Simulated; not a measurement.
# Pt5GeMn, BLYP: a self-consistent calculation at fixed positions

Program: an electronic-structure code (development build), plane waves with its own PAW datasets. The cell is a known structure type with other elements put in, at an estimated volume. It was generated, and needn't be a real material.

## Input

Lengths are in Å, energies in eV and positions fractional. Keys for the starting density, mixing and convergence are left out.

```yaml
crystal:
  lattice:
    - [3.926171, 0.0, 0.0]
    - [0.0, 3.926171, 0.0]
    - [0.0, 0.0, 7.083548]
  atoms:
    - { symbol: Pt, position: [0.0, 0.5, 0.27938] }
    - { symbol: Pt, position: [0.5, 0.0, 0.27938] }
    - { symbol: Pt, position: [0.0, 0.5, 0.72062] }
    - { symbol: Pt, position: [0.5, 0.0, 0.72062] }
    - { symbol: Pt, position: [0.0, 0.0, 0.0] }
    - { symbol: Ge, position: [0.0, 0.0, 0.5] }
    - { symbol: Mn, position: [0.5, 0.5, 0.0] }
kpoints:
  mp_grid: { grid: [5, 5, 3], shift: [0.5, 0.5, 0.0] }
magnetization:
  spin_polarized: false
scf:
  occupations: { method: fermi_dirac, width: 0.0176 }
  lower_state_search: "off"
hamiltonian:
  pseudopotentials: { kind: paw }
  xc: blyp
basis:
  ecutwfc: 420
```

## Result

- Free energy: -70957.0059 eV per cell, -10136.7151 eV per atom (its zero depends on the PAW datasets)
- Energy extrapolated to zero smearing: -70956.9981 eV per cell
- Valence electrons: 119
- k-points at the start of the run: 12
- Spin: not polarised

Electrons near each atom are the smooth valence density's integral over a sphere (radii in Å: Pt 1.40, Ge 1.40, Mn 1.40). The spheres may overlap, only waves up to 11 Å⁻¹ are summed, and the values aren't ionic charges.

| Atom | Electrons |
|---|---|
| Pt 1 | 17.15 |
| Pt 2 | 17.15 |
| Pt 3 | 17.15 |
| Pt 4 | 17.15 |
| Pt 5 | 17.08 |
| Ge 6 | 13.65 |
| Mn 7 | 14.40 |

Long-wave Fourier components of the smooth valence density, as its integral over the cell times exp(-iG·r), in electrons:

| h k l | d, Å | Re | Im |
|---|---|---|---|
| 0 0 1 | 7.083 | 5.34 | 0.00 |
| 0 1 0 | 3.926 | 12.3 | 0.00 |
| 1 0 0 | 3.926 | 12.3 | 0.00 |
| 0 0 2 | 3.542 | -11.9 | 0.00 |
| 0 1 1 | 3.434 | -9.38 | 0.00 |
| 0 1 -1 | 3.434 | -9.38 | 0.00 |
| 1 0 1 | 3.434 | -9.38 | 0.00 |
| 1 0 -1 | 3.434 | -9.38 | 0.00 |
| 1 1 0 | 2.776 | -11.1 | 0.00 |
| 1 -1 0 | 2.776 | -11.1 | 0.00 |
| 0 1 2 | 2.630 | 8.91 | 0.00 |
| 0 1 -2 | 2.630 | 8.91 | 0.00 |
| 1 0 2 | 2.630 | 8.91 | 0.00 |
| 1 0 -2 | 2.630 | 8.91 | 0.00 |

This state isn't known to be the ground state.
